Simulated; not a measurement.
# O4S4La4Cu4, a composed functional: a self-consistent calculation at fixed positions

Program: an electronic-structure code (development build), plane waves with its own PAW datasets. The cell is a slab in vacuum. It was generated, and needn't be a real material.

## Input

Lengths are in Å, energies in eV and positions fractional. Keys for the starting density, mixing and convergence are left out.

```yaml
crystal:
  lattice:
    - [4.147896, 0.0, 0.0]
    - [-0.109865, -9.32577, 0.0]
    - [0.0, 0.0, 23.84981308]
  atoms:
    - { symbol: O, position: [0.224167, 0.864451, 0.45902011] }
    - { symbol: O, position: [0.192627, 0.692645, 0.61650704] }
    - { symbol: O, position: [0.737428, 0.953259, 0.38146465] }
    - { symbol: O, position: [0.71217, 0.772667, 0.54025337] }
    - { symbol: S, position: [0.207015, 0.50205, 0.48708731] }
    - { symbol: S, position: [0.177883, 0.322975, 0.64360308] }
    - { symbol: S, position: [0.747189, 0.321313, 0.35639692] }
    - { symbol: S, position: [0.703669, 0.140708, 0.51620425] }
    - { symbol: La, position: [0.235919, 0.074993, 0.40637596] }
    - { symbol: La, position: [0.199712, 0.899263, 0.56453454] }
    - { symbol: La, position: [0.734124, 0.744492, 0.43661529] }
    - { symbol: La, position: [0.679923, 0.565555, 0.59548555] }
    - { symbol: Cu, position: [0.239608, 0.449004, 0.38205328] }
    - { symbol: Cu, position: [0.209346, 0.282026, 0.53892192] }
    - { symbol: Cu, position: [0.700171, 0.367401, 0.45978666] }
    - { symbol: Cu, position: [0.690751, 0.187843, 0.61719945] }
kpoints:
  mp_grid: { grid: [4, 2, 1], shift: [0.0, 0.5, 0.0] }
magnetization:
  spin_polarized: false
scf:
  occupations: { method: gaussian, width: 0.1911 }
  lower_state_search: "off"
hamiltonian:
  pseudopotentials: { kind: paw }
  xc: { exchange: { slater: 0.51, pbe: 0.49 }, correlation: pbe }
efield:
  axis: 3
  dipole_correction: true
basis:
  ecutwfc: 420
```

## Result

- Free energy: -56559.5504 eV per cell, -3534.9719 eV per atom (its zero depends on the PAW datasets)
- Energy extrapolated to zero smearing: -56559.5504 eV per cell
- Valence electrons: 168
- k-points at the start of the run: 4
- Spin: not polarised

Electrons near each atom are the smooth valence density's integral over a sphere (radii in Å: O 0.95, S 1.32, La 1.40, Cu 1.40). The spheres may overlap, only waves up to 11 Å⁻¹ are summed, and the values aren't ionic charges.

| Atom | Electrons |
|---|---|
| O 1 | 5.63 |
| O 2 | 5.59 |
| O 3 | 5.57 |
| O 4 | 5.62 |
| S 5 | 5.30 |
| S 6 | 5.18 |
| S 7 | 5.18 |
| S 8 | 5.30 |
| La 9 | 8.17 |
| La 10 | 8.22 |
| La 11 | 8.22 |
| La 12 | 8.16 |
| Cu 13 | 18.28 |
| Cu 14 | 18.44 |
| Cu 15 | 18.41 |
| Cu 16 | 18.28 |

Long-wave Fourier components of the smooth valence density, as its integral over the cell times exp(-iG·r), in electrons:

| h k l | d, Å | Re | Im |
|---|---|---|---|
| 0 0 1 | 23.850 | -142 | 0.00 |
| 0 0 2 | 11.925 | 77.9 | -0.08 |
| 0 1 0 | 9.326 | -18.0 | -36.5 |
| 0 1 1 | 8.685 | 17.3 | 35.8 |
| 0 1 -1 | 8.685 | 11.5 | 22.1 |
| 0 0 3 | 7.950 | -9.69 | 0.25 |
| 0 1 2 | 7.346 | -11.0 | -22.6 |
| 0 1 -2 | 7.346 | -1.67 | -1.01 |
| 0 1 3 | 6.050 | 3.96 | 7.31 |
| 0 1 -3 | 6.050 | -5.38 | -13.6 |
| 0 0 4 | 5.963 | -32.3 | -0.36 |
| 0 1 4 | 5.024 | -0.88 | 0.32 |
| 0 1 -4 | 5.024 | 5.96 | 14.0 |
| 0 0 5 | 4.770 | 37.6 | 0.28 |

This state isn't known to be the ground state.
